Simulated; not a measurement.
# O7Sr2Ta2La, r2SCAN: a self-consistent calculation at fixed positions

Program: an electronic-structure code (development build), plane waves with its own PAW datasets. The cell is a slab in vacuum. It was generated, and needn't be a real material.

## Input

Lengths are in Å, energies in eV and positions fractional. Keys for the starting density, mixing and convergence are left out.

```yaml
crystal:
  lattice:
    - [10.502444, 0.0, 0.0]
    - [-0.817752, 4.092032, 0.0]
    - [0.0, 0.0, 20.65502152]
  atoms:
    - { symbol: O, position: [0.439025, 0.71823, 0.44654632] }
    - { symbol: O, position: [0.632774, 0.3145, 0.53084183] }
    - { symbol: O, position: [0.039273, 0.520439, 0.49026669] }
    - { symbol: Sr, position: [0.513507, 0.252055, 0.43806343] }
    - { symbol: Sr, position: [0.556438, 0.779713, 0.53905189] }
    - { symbol: O, position: [0.809197, 0.402494, 0.41152221] }
    - { symbol: O, position: [0.849482, 0.934863, 0.50765551] }
    - { symbol: O, position: [0.267921, 0.63051, 0.5674919] }
    - { symbol: O, position: [0.226682, 0.115081, 0.4701238] }
    - { symbol: Ta, position: [0.255323, 0.636429, 0.46502218] }
    - { symbol: Ta, position: [0.822812, 0.412153, 0.51051502] }
    - { symbol: La, position: [0.079549, 0.040865, 0.5884778] }
kpoints:
  mp_grid: { grid: [2, 5, 1], shift: [0.5, 0.0, 0.0] }
magnetization:
  spin_polarized: false
scf:
  occupations: { method: fermi_dirac }
  lower_state_search: "off"
hamiltonian:
  pseudopotentials: { kind: paw }
  xc: r2scan
efield:
  axis: 3
  dipole_correction: true
basis:
  ecutwfc: 500
```

## Result

- Free energy: -37249.3217 eV per cell, -3104.1101 eV per atom (its zero depends on the PAW datasets)
- Energy extrapolated to zero smearing: -37249.2244 eV per cell
- Valence electrons: 99
- k-points at the start of the run: 5
- Spin: not polarised

Electrons near each atom are the smooth valence density's integral over a sphere (radii in Å: O 0.95, Sr 1.40, Ta 1.40, La 1.40). The spheres may overlap, only waves up to 11 Å⁻¹ are summed, and the values aren't ionic charges.

| Atom | Electrons |
|---|---|
| O 1 | 5.89 |
| O 2 | 5.85 |
| O 3 | 5.57 |
| Sr 4 | 8.31 |
| Sr 5 | 8.30 |
| O 6 | 5.47 |
| O 7 | 5.65 |
| O 8 | 5.55 |
| O 9 | 5.65 |
| Ta 10 | 11.23 |
| Ta 11 | 11.13 |
| La 12 | 7.97 |

Long-wave Fourier components of the smooth valence density, as its integral over the cell times exp(-iG·r), in electrons:

| h k l | d, Å | Re | Im |
|---|---|---|---|
| 0 0 1 | 20.655 | -92.6 | -0.40 |
| 0 0 2 | 10.328 | 75.7 | 1.53 |
| 1 0 0 | 10.299 | -1.52 | -2.46 |
| 1 0 1 | 9.217 | 2.95 | 7.20 |
| 1 0 -1 | 9.217 | 0.82 | -3.40 |
| 1 0 2 | 7.293 | -2.89 | -8.89 |
| 1 0 -2 | 7.293 | -1.96 | 8.20 |
| 0 0 3 | 6.885 | -53.4 | -3.29 |
| 1 0 3 | 5.724 | -0.65 | 6.99 |
| 1 0 -3 | 5.724 | 4.72 | -10.7 |
| 0 0 4 | 5.164 | 31.4 | 4.85 |
| 2 0 0 | 5.149 | -7.46 | 1.15 |
| 2 0 1 | 4.997 | 13.8 | 0.13 |
| 2 0 -1 | 4.997 | 1.05 | -2.90 |

This state isn't known to be the ground state.
